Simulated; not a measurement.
# O6Cr2, PBE: a self-consistent calculation at fixed positions

Program: an electronic-structure code (development build), plane waves with its own PAW datasets. The cell is strained, with displaced atoms. It was generated, and needn't be a real material.

## Input

Lengths are in Å, energies in eV and positions fractional. Keys for the starting density, mixing and convergence are left out.

```yaml
crystal:
  lattice:
    - [2.45726982, 4.2458919, 0.06445506]
    - [2.28212732, -4.14787187, 0.10166661]
    - [-0.19921419, 0.02497439, -5.72917469]
  atoms:
    - { symbol: O, position: [0.12684249, 0.44079402, 0.75335057] }
    - { symbol: O, position: [0.45632741, 0.14335269, 0.24901987] }
    - { symbol: Cr, position: [0.92242071, 0.10285172, 0.75808726] }
    - { symbol: Cr, position: [0.09394847, 0.89408129, 0.24281642] }
    - { symbol: O, position: [0.88378675, 0.87677599, 0.98786382] }
    - { symbol: O, position: [0.88383916, 0.88484188, 0.48956644] }
    - { symbol: O, position: [0.66113689, 0.22610296, 0.75984281] }
    - { symbol: O, position: [0.19638209, 0.65368907, 0.2523946] }
kpoints:
  mp_grid: { grid: [4, 5, 3], shift: [0.0, 0.0, 0.0] }
magnetization:
  spin_polarized: false
scf:
  occupations: { method: fermi_dirac }
  lower_state_search: "off"
hamiltonian:
  pseudopotentials: { kind: paw }
  xc: pbe
basis:
  ecutwfc: 420
```

## Result

- Free energy: -10153.2542 eV per cell, -1269.1568 eV per atom (its zero depends on the PAW datasets)
- Energy extrapolated to zero smearing: -10153.2522 eV per cell
- Valence electrons: 64
- k-points at the start of the run: 31
- Spin: not polarised

Electrons near each atom are the smooth valence density's integral over a sphere (radii in Å: O 0.95, Cr 1.40). The spheres may overlap, only waves up to 11 Å⁻¹ are summed, and the values aren't ionic charges.

| Atom | Electrons |
|---|---|
| O 1 | 6.12 |
| O 2 | 5.73 |
| Cr 3 | 17.51 |
| Cr 4 | 17.39 |
| O 5 | 5.81 |
| O 6 | 5.73 |
| O 7 | 5.59 |
| O 8 | 5.89 |

Long-wave Fourier components of the smooth valence density, as its integral over the cell times exp(-iG·r), in electrons:

| h k l | d, Å | Re | Im |
|---|---|---|---|
| 0 0 1 | 5.718 | 1.53 | 0.06 |
| 1 0 0 | 4.195 | 23.8 | 0.49 |
| 1 -1 0 | 4.194 | 4.59 | -1.45 |
| 0 1 0 | 4.046 | 20.8 | 0.41 |
| 1 0 -1 | 3.478 | 17.4 | -4.16 |
| 0 1 -1 | 3.410 | -18.0 | 3.51 |
| 1 -1 1 | 3.400 | -23.7 | 1.05 |
| 1 -1 -1 | 3.364 | 23.7 | -1.59 |
| 1 0 1 | 3.294 | -15.7 | 4.47 |
| 0 1 1 | 3.206 | 18.6 | -3.90 |
| 0 0 2 | 2.859 | -26.2 | 2.13 |
| 2 -1 0 | 2.452 | 7.81 | 14.0 |
| 1 0 -2 | 2.427 | -4.47 | 8.94 |
| 0 1 -2 | 2.410 | -4.80 | 9.15 |

This state isn't known to be the ground state.
